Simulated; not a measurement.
# K4N4C4S4, a composed functional: a self-consistent calculation at fixed positions

Program: an electronic-structure code (development build), plane waves with its own PAW datasets. The cell is disordered. It was generated, and needn't be a real material.

## Input

Lengths are in Å, energies in eV and positions fractional. Keys for the starting density, mixing and convergence are left out.

```yaml
crystal:
  lattice:
    - [7.956338, 1.697922, 1.324885]
    - [0.225752, 7.013865, -0.250877]
    - [0.616344, 1.423712, 6.725534]
  atoms:
    - { symbol: K, position: [0.845436, 0.515946, 0.33553] }
    - { symbol: K, position: [0.960819, 0.015986, 0.065828] }
    - { symbol: K, position: [0.355296, 0.494643, 0.501927] }
    - { symbol: K, position: [0.682351, 0.046796, 0.630999] }
    - { symbol: "N", position: [0.082594, 0.231429, 0.643624] }
    - { symbol: "N", position: [0.464289, 0.933884, 0.048354] }
    - { symbol: "N", position: [0.10823, 0.995384, 0.422775] }
    - { symbol: "N", position: [0.207403, 0.276671, 0.030539] }
    - { symbol: C, position: [0.136693, 0.585888, 0.96642] }
    - { symbol: C, position: [0.314609, 0.673545, 0.088661] }
    - { symbol: C, position: [0.726101, 0.704809, 0.957553] }
    - { symbol: C, position: [0.518067, 0.697211, 0.815653] }
    - { symbol: S, position: [0.469403, 0.377021, 0.92997] }
    - { symbol: S, position: [0.788485, 0.404046, 0.818889] }
    - { symbol: S, position: [0.001185, 0.744046, 0.715675] }
    - { symbol: S, position: [0.544095, 0.13463, 0.227261] }
kpoints:
  mp_grid: { grid: [3, 3, 3], shift: [0.5, 0.0, 0.0] }
magnetization:
  spin_polarized: false
scf:
  occupations: { method: methfessel_paxton, width: 0.1875 }
  lower_state_search: "off"
hamiltonian:
  pseudopotentials: { kind: paw }
  xc: { exchange: { slater: 0.71, pbe: 0.29 }, correlation: pbesol }
basis:
  ecutwfc: 420
```

## Result

- Free energy: -11894.0132 eV per cell, -743.3758 eV per atom (its zero depends on the PAW datasets)
- Energy extrapolated to zero smearing: -11894.0139 eV per cell
- Valence electrons: 96
- k-points at the start of the run: 14
- Spin: not polarised

Electrons near each atom are the smooth valence density's integral over a sphere (radii in Å: K 1.40, N 1.02, C 1.06, S 1.32). The spheres may overlap, only waves up to 11 Å⁻¹ are summed, and the values aren't ionic charges.

| Atom | Electrons |
|---|---|
| K 1 | 7.80 |
| K 2 | 7.83 |
| K 3 | 7.81 |
| K 4 | 7.83 |
| N 5 | 4.10 |
| N 6 | 4.13 |
| N 7 | 4.09 |
| N 8 | 4.16 |
| C 9 | 3.05 |
| C 10 | 3.01 |
| C 11 | 3.01 |
| C 12 | 3.06 |
| S 13 | 4.94 |
| S 14 | 4.97 |
| S 15 | 4.93 |
| S 16 | 4.97 |

Long-wave Fourier components of the smooth valence density, as its integral over the cell times exp(-iG·r), in electrons:

| h k l | d, Å | Re | Im |
|---|---|---|---|
| 1 0 0 | 7.753 | 1.68 | 1.78 |
| 0 1 0 | 6.786 | -2.93 | -3.13 |
| 0 0 1 | 6.571 | 9.76 | 4.96 |
| 1 0 1 | 5.797 | -8.25 | -1.63 |
| 1 1 0 | 5.675 | 2.10 | 5.81 |
| 1 1 1 | 5.066 | -5.63 | -1.14 |
| 0 1 1 | 5.020 | 0.57 | 0.20 |
| 1 -1 0 | 4.680 | 4.41 | 4.12 |
| 1 0 -1 | 4.479 | 0.73 | -1.46 |
| 0 1 -1 | 4.468 | 3.49 | 6.57 |
| 1 -1 1 | 3.953 | -5.30 | 2.58 |
| 2 0 0 | 3.876 | 5.00 | 1.36 |
| 1 1 -1 | 3.794 | 0.99 | -3.71 |
| 2 0 1 | 3.790 | 14.7 | 0.79 |

This state isn't known to be the ground state.
